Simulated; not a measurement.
# Dy2Cs2S6Zn2, PBE +U: a self-consistent calculation at fixed positions

Program: an electronic-structure code (development build), plane waves with its own PAW datasets. The cell is a known structure type with other elements put in, then strained and with its atoms displaced. It was generated, and needn't be a real material.

## Input

Lengths are in Å, energies in eV and positions fractional. Keys for the starting density, mixing and convergence are left out.

```yaml
crystal:
  lattice:
    - [4.04159, 0.004628, 0.00538]
    - [2.011957, -7.685768, 0.001485]
    - [-0.014218, -0.001667, -10.658217]
  atoms:
    - { symbol: Dy, position: [0.999276, 0.004602, 0.996513], spin: 5.0 }
    - { symbol: Dy, position: [0.000948, 0.004247, 0.503466], spin: -5.0 }
    - { symbol: Cs, position: [0.743872, 0.519898, 0.748998] }
    - { symbol: Cs, position: [0.257823, 0.484712, 0.249054] }
    - { symbol: S, position: [0.388475, 0.240697, 0.941741] }
    - { symbol: S, position: [0.620003, 0.769128, 0.441191] }
    - { symbol: S, position: [0.621243, 0.77147, 0.058485] }
    - { symbol: S, position: [0.387753, 0.234474, 0.555514] }
    - { symbol: S, position: [0.05044, 0.884562, 0.749656] }
    - { symbol: S, position: [0.937557, 0.108926, 0.247978] }
    - { symbol: Zn, position: [0.462444, 0.079683, 0.747763] }
    - { symbol: Zn, position: [0.544421, 0.913971, 0.243931] }
kpoints:
  mp_grid: { grid: [5, 3, 2], shift: [0.0, 0.0, 0.0] }
magnetization:
  spin_polarized: true
scf:
  occupations: { method: fermi_dirac, width: 0.0204 }
hamiltonian:
  pseudopotentials: { kind: paw }
  xc: pbe
  hubbard:
    sites: [{ species: Dy, l: f, u_eff: 2.89 }]
    projectors: all-electron-ortho-atomic
basis:
  ecutwfc: 420
```

## Result

- Free energy: -44619.7367 eV per cell, -3718.3114 eV per atom (its zero depends on the PAW datasets)
- Energy extrapolated to zero smearing: -44619.7367 eV per cell
- Valence electrons: 118
- k-points at the start of the run: 16
- Spin: collinear
- Total spin moment of the cell: about 0.0 μB

Electrons near each atom are the smooth valence density's integral over a sphere (radii in Å: Dy 1.40, Cs 1.40, S 1.32, Zn 1.40). The spheres may overlap, only waves up to 11 Å⁻¹ are summed, and the values aren't ionic charges. The spin moments are the program's own, from other spheres that don't overlap.

| Atom | Electrons | Spin moment, μB |
|---|---|---|
| Dy 1 | 17.68 | 4.92 |
| Dy 2 | 17.67 | -4.91 |
| Cs 3 | 6.70 | 0.00 |
| Cs 4 | 6.70 | 0.00 |
| S 5 | 5.33 | 0.01 |
| S 6 | 5.34 | -0.01 |
| S 7 | 5.38 | 0.01 |
| S 8 | 5.36 | -0.01 |
| S 9 | 5.36 | 0.00 |
| S 10 | 5.35 | 0.00 |
| Zn 11 | 11.27 | 0.00 |
| Zn 12 | 11.35 | 0.00 |

Long-wave Fourier components of the smooth valence density, as its integral over the cell times exp(-iG·r), in electrons:

| h k l | d, Å | Re | Im |
|---|---|---|---|
| 0 0 1 | 10.658 | 0.30 | 0.69 |
| 0 1 0 | 7.688 | 51.4 | -0.29 |
| 0 1 1 | 6.236 | 10.1 | 0.83 |
| 0 1 -1 | 6.234 | -9.80 | -0.47 |
| 0 0 2 | 5.329 | 5.04 | -1.23 |
| 0 1 2 | 4.380 | 19.2 | -2.58 |
| 0 1 -2 | 4.379 | 18.6 | -0.58 |
| 1 0 0 | 3.911 | 6.26 | 0.98 |
| 1 1 0 | 3.907 | 6.14 | 0.21 |
| 0 2 0 | 3.844 | 33.7 | -0.73 |
| 1 0 -1 | 3.675 | -2.30 | -0.31 |
| 1 1 -1 | 3.671 | 2.15 | -0.37 |
| 1 0 1 | 3.668 | 2.00 | 0.90 |
| 1 1 1 | 3.665 | -2.35 | 0.71 |

This state isn't known to be the ground state. An open f shell has many self-consistent states, and a run often ends in a higher one.
